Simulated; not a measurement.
# NbCuN2, PBE +U with spin-orbit coupling: a self-consistent calculation at fixed positions

Program: an electronic-structure code (development build), plane waves with its own PAW datasets. The cell is a known structure type with other elements put in, at an estimated volume. It was generated, and needn't be a real material.

## Input

Lengths are in Å, energies in eV and positions fractional. Keys for the starting density, mixing and convergence are left out.

```yaml
crystal:
  lattice:
    - [3.142652, 0.0, 0.0]
    - [-1.571326, 2.721621, 0.0]
    - [0.0, -1.814411, 5.825]
  atoms:
    - { symbol: Nb, position: [0.5, 0.0, 0.5], spin: 1, spin_axis: [0.0, -0.29739, 0.95475] }
    - { symbol: Cu, position: [0.0, 0.0, 0.0], spin: 1, spin_axis: [0.0, -0.29739, 0.95475] }
    - { symbol: "N", position: [0.119, 0.238, 0.357] }
    - { symbol: "N", position: [0.881, 0.762, 0.643] }
kpoints:
  mp_grid: { grid: [7, 7, 3], shift: [0.0, 0.5, 0.5] }
magnetization:
  noncollinear: true
  spin_orbit: true
scf:
  occupations: { method: gaussian, width: 0.1582 }
hamiltonian:
  pseudopotentials: { kind: paw_fr }
  xc: pbe
  hubbard:
    sites: [{ species: Cu, l: d, u_eff: 6.05 }]
    projectors: all-electron-ortho-atomic
basis:
  ecutwfc: 420
```

## Result

- Free energy: -11946.4213 eV per cell, -2986.6053 eV per atom (its zero depends on the PAW datasets)
- Energy extrapolated to zero smearing: -11946.4213 eV per cell
- Valence electrons: 42
- k-points at the start of the run: 44
- Spin: spinor wavefunctions, with every site's spin moment under 0.01 μB

Electrons near each atom are the smooth valence density's integral over a sphere (radii in Å: Nb 1.40, Cu 1.40, N 1.02). The spheres may overlap, only waves up to 11 Å⁻¹ are summed, and the values aren't ionic charges.

| Atom | Electrons |
|---|---|
| Nb 1 | 12.31 |
| Cu 2 | 18.41 |
| N 3 | 5.16 |
| N 4 | 5.16 |

Eigenvalues of the Hubbard occupation matrices (spin and orbital together):

- Cu 2 3d: 0.94 0.94 0.99 0.99 0.99 0.99 1.00 1.00 1.00 1.00

Long-wave Fourier components of the smooth valence density, as its integral over the cell times exp(-iG·r), in electrons:

| h k l | d, Å | Re | Im |
|---|---|---|---|
| 0 0 1 | 5.825 | 1.25 | 0.00 |
| 0 0 2 | 2.913 | 19.4 | 0.00 |
| 0 1 -1 | 2.689 | 12.6 | 0.00 |
| 1 0 0 | 2.689 | 12.6 | 0.00 |
| 1 -1 0 | 2.689 | 12.6 | 0.00 |
| 0 1 0 | 2.599 | 19.6 | 0.00 |
| 1 0 -1 | 2.599 | 19.6 | 0.00 |
| 1 -1 1 | 2.599 | 19.6 | 0.00 |
| 0 1 -2 | 2.310 | 12.3 | 0.00 |
| 1 0 1 | 2.310 | 12.3 | 0.00 |
| 1 -1 -1 | 2.310 | 12.3 | 0.00 |
| 0 1 1 | 2.147 | 3.88 | 0.00 |
| 1 0 -2 | 2.147 | 3.88 | 0.00 |
| 1 -1 2 | 2.147 | 3.88 | 0.00 |

This state isn't known to be the ground state.
